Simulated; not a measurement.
# Ba2Fe2Br6, HSE06: a self-consistent calculation at fixed positions

Program: an electronic-structure code (development build), plane waves with its own PAW datasets. The cell is a known structure type with other elements put in, at an estimated volume. It was generated, and needn't be a real material.

## Input

Lengths are in Å, energies in eV and positions fractional. Keys for the starting density, mixing and convergence are left out.

```yaml
crystal:
  lattice:
    - [6.96338, 0.0, 0.0]
    - [-3.48169, 6.030468, 0.0]
    - [0.0, 0.0, 5.481905]
  atoms:
    - { symbol: Ba, position: [0.33333, 0.66667, 0.24064] }
    - { symbol: Ba, position: [0.66667, 0.33333, 0.74064] }
    - { symbol: Fe, position: [0.0, 0.0, 0.99046] }
    - { symbol: Fe, position: [0.0, 0.0, 0.49046] }
    - { symbol: Br, position: [0.16846, 0.33692, 0.73768] }
    - { symbol: Br, position: [0.66308, 0.83154, 0.74047] }
    - { symbol: Br, position: [0.16846, 0.83154, 0.74047] }
    - { symbol: Br, position: [0.83154, 0.66308, 0.24047] }
    - { symbol: Br, position: [0.33692, 0.16846, 0.24047] }
    - { symbol: Br, position: [0.83154, 0.16846, 0.24047] }
kpoints:
  mp_grid: { grid: [2, 2, 2], shift: [0, 0, 0] }
magnetization:
  spin_polarized: false
scf:
  occupations: { method: fermi_dirac }
hamiltonian:
  pseudopotentials: { kind: paw }
  xc: hse06
basis:
  ecutwfc: 420
```

## Result

The hybrid ran on the mesh above. Its free energy and density were then corrected to a 3×3×4 mesh, by adding the change that a PBE run showed between the two meshes.

- Free energy: -37585.3008 eV per cell, -3758.5301 eV per atom (its zero depends on the PAW datasets)
- Valence electrons: 94
- k-points at the start of the run: 6
- Spin: not polarised

Electrons near each atom are the smooth valence density's integral over a sphere (radii in Å: Ba 1.40, Fe 1.40, Br 1.40). The spheres may overlap, only waves up to 11 Å⁻¹ are summed, and the values aren't ionic charges.

| Atom | Electrons |
|---|---|
| Ba 1 | 7.32 |
| Ba 2 | 7.32 |
| Fe 3 | 15.94 |
| Fe 4 | 15.95 |
| Br 5 | 6.28 |
| Br 6 | 6.27 |
| Br 7 | 6.27 |
| Br 8 | 6.28 |
| Br 9 | 6.27 |
| Br 10 | 6.27 |

Long-wave Fourier components of the smooth valence density, as its integral over the cell times exp(-iG·r), in electrons:

| h k l | d, Å | Re | Im |
|---|---|---|---|
| 0 1 0 | 6.030 | 27.1 | 0.00 |
| 1 0 0 | 6.030 | 27.2 | 0.00 |
| 1 -1 0 | 6.030 | 27.2 | 0.00 |
| 0 0 1 | 5.482 | -0.09 | -0.01 |
| 0 1 1 | 4.056 | 1.36 | 0.14 |
| 0 1 -1 | 4.056 | -1.27 | 0.13 |
| 1 0 1 | 4.056 | -1.28 | 0.00 |
| 1 0 -1 | 4.056 | 1.21 | 0.00 |
| 1 -1 1 | 4.056 | 1.21 | 0.00 |
| 1 -1 -1 | 4.056 | -1.28 | 0.00 |
| 1 1 0 | 3.482 | 26.1 | 0.00 |
| 1 -2 0 | 3.482 | 26.1 | 0.00 |
| 2 -1 0 | 3.482 | 26.1 | 0.00 |
| 0 2 0 | 3.015 | 11.0 | 0.00 |

This state isn't known to be the ground state.
